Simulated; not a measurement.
# Zn8Cl4N4, PBE: a self-consistent calculation at fixed positions

Program: an electronic-structure code (development build), plane waves with its own PAW datasets. The cell is disordered. It was generated, and needn't be a real material.

## Input

Lengths are in Å, energies in eV and positions fractional. Keys for the starting density, mixing and convergence are left out.

```yaml
crystal:
  lattice:
    - [6.202551, 1.042659, 0.542648]
    - [-1.748008, 6.796726, 0.876598]
    - [-0.156314, 0.469451, 6.916154]
  atoms:
    - { symbol: Zn, position: [0.914753, 0.95377, 0.174303] }
    - { symbol: Zn, position: [0.881934, 0.562388, 0.337992] }
    - { symbol: Zn, position: [0.070324, 0.35905, 0.060967] }
    - { symbol: Zn, position: [0.41231, 0.321614, 0.480938] }
    - { symbol: Zn, position: [0.163262, 0.032915, 0.812609] }
    - { symbol: Zn, position: [0.593074, 0.978944, 0.693624] }
    - { symbol: Zn, position: [0.976764, 0.177951, 0.468839] }
    - { symbol: Zn, position: [0.450636, 0.929826, 0.108846] }
    - { symbol: Cl, position: [0.533245, 0.590431, 0.694521] }
    - { symbol: Cl, position: [0.944437, 0.788118, 0.612897] }
    - { symbol: Cl, position: [0.568382, 0.570155, 0.086862] }
    - { symbol: Cl, position: [0.879827, 0.4131, 0.727364] }
    - { symbol: "N", position: [0.935541, 0.69632, 0.964536] }
    - { symbol: "N", position: [0.632967, 0.11279, 0.326862] }
    - { symbol: "N", position: [0.296182, 0.656103, 0.381099] }
    - { symbol: "N", position: [0.44388, 0.287914, 0.980393] }
kpoints:
  mp_grid: { grid: [3, 3, 3], shift: [0.5, 0.5, 0.5] }
magnetization:
  spin_polarized: false
scf:
  occupations: { method: fermi_dirac }
  lower_state_search: "off"
hamiltonian:
  pseudopotentials: { kind: paw }
  xc: pbe
basis:
  ecutwfc: 420
```

## Result

- Free energy: -32388.8271 eV per cell, -2024.3017 eV per atom (its zero depends on the PAW datasets)
- Energy extrapolated to zero smearing: -32388.6531 eV per cell
- Valence electrons: 144
- k-points at the start of the run: 14
- Spin: not polarised

Electrons near each atom are the smooth valence density's integral over a sphere (radii in Å: Zn 1.40, Cl 1.28, N 1.02). The spheres may overlap, only waves up to 11 Å⁻¹ are summed, and the values aren't ionic charges.

| Atom | Electrons |
|---|---|
| Zn 1 | 10.86 |
| Zn 2 | 10.82 |
| Zn 3 | 10.79 |
| Zn 4 | 10.79 |
| Zn 5 | 10.87 |
| Zn 6 | 10.82 |
| Zn 7 | 10.95 |
| Zn 8 | 10.80 |
| Cl 9 | 6.10 |
| Cl 10 | 6.13 |
| Cl 11 | 6.03 |
| Cl 12 | 6.16 |
| N 13 | 4.27 |
| N 14 | 4.33 |
| N 15 | 4.22 |
| N 16 | 4.22 |

Long-wave Fourier components of the smooth valence density, as its integral over the cell times exp(-iG·r), in electrons:

| h k l | d, Å | Re | Im |
|---|---|---|---|
| 0 1 0 | 6.910 | 8.85 | -7.71 |
| 0 0 1 | 6.774 | -2.15 | -6.21 |
| 1 0 0 | 6.270 | 8.98 | 6.48 |
| 0 1 1 | 5.411 | 6.76 | 15.2 |
| 1 -1 0 | 4.866 | 7.50 | 0.37 |
| 1 0 1 | 4.825 | 4.63 | -14.7 |
| 1 1 0 | 4.448 | -14.2 | -5.08 |
| 0 1 -1 | 4.414 | 4.84 | 0.91 |
| 1 0 -1 | 4.406 | -4.11 | -0.54 |
| 1 1 1 | 4.101 | -1.83 | -11.1 |
| 1 -1 -1 | 4.092 | -8.12 | -5.04 |
| 1 -1 1 | 3.826 | 4.67 | 3.45 |
| 0 2 0 | 3.455 | 19.0 | 3.91 |
| 1 1 -1 | 3.426 | -16.1 | -10.7 |

This state isn't known to be the ground state.
